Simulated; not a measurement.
# Mn3ZnN, r2SCAN0: a self-consistent calculation at fixed positions

Program: an electronic-structure code (development build), plane waves with its own PAW datasets. The cell matches entry 1009051 of the Crystallography Open Database, at 1.026 times its volume per atom.

## Input

Lengths are in Å, energies in eV and positions fractional. Keys for the starting density, mixing and convergence are left out.

```yaml
crystal:
  lattice:
    - [3.935601, 0.0, 0.0]
    - [0.0, 3.935601, 0.0]
    - [0.0, 0.0, 3.935601]
  atoms:
    - { symbol: Mn, position: [0.0, 0.5, 0.5] }
    - { symbol: Mn, position: [0.5, 0.0, 0.5] }
    - { symbol: Mn, position: [0.5, 0.5, 0.0] }
    - { symbol: Zn, position: [0.0, 0.0, 0.0] }
    - { symbol: "N", position: [0.5, 0.5, 0.5] }
kpoints:
  mp_grid: { grid: [3, 3, 3], shift: [0, 0, 0] }
magnetization:
  spin_polarized: false
scf:
  occupations: { method: fermi_dirac }
hamiltonian:
  pseudopotentials: { kind: paw }
  xc: r2scan0
basis:
  ecutwfc: 500
```

## Result

The hybrid ran on the mesh above. Its free energy and density were then corrected to a 5×5×5 mesh, by adding the change that an r2SCAN run showed between the two meshes.

- Free energy: -15408.4141 eV per cell, -3081.6828 eV per atom (its zero depends on the PAW datasets)
- Valence electrons: 62
- k-points at the start of the run: 4
- Spin: not polarised

Electrons near each atom are the smooth valence density's integral over a sphere (radii in Å: Mn 1.40, Zn 1.40, N 1.02). The spheres may overlap, only waves up to 11 Å⁻¹ are summed, and the values aren't ionic charges.

| Atom | Electrons |
|---|---|
| Mn 1 | 14.82 |
| Mn 2 | 14.82 |
| Mn 3 | 14.82 |
| Zn 4 | 11.32 |
| N 5 | 5.11 |

Long-wave Fourier components of the smooth valence density, as its integral over the cell times exp(-iG·r), in electrons:

| h k l | d, Å | Re | Im |
|---|---|---|---|
| 0 0 1 | 3.936 | -6.17 | 0.00 |
| 0 1 0 | 3.936 | -6.17 | 0.00 |
| 1 0 0 | 3.936 | -6.17 | 0.00 |
| 0 1 1 | 2.783 | 1.27 | 0.00 |
| 0 1 -1 | 2.783 | 1.27 | 0.00 |
| 1 0 1 | 2.783 | 1.27 | 0.00 |
| 1 0 -1 | 2.783 | 1.27 | 0.00 |
| 1 1 0 | 2.783 | 1.27 | 0.00 |
| 1 -1 0 | 2.783 | 1.27 | 0.00 |
| 1 1 1 | 2.272 | 29.8 | 0.00 |
| 1 1 -1 | 2.272 | 29.8 | 0.00 |
| 1 -1 1 | 2.272 | 29.8 | 0.00 |
| 1 -1 -1 | 2.272 | 29.8 | 0.00 |
| 0 0 2 | 1.968 | 30.4 | 0.00 |

This state isn't known to be the ground state.
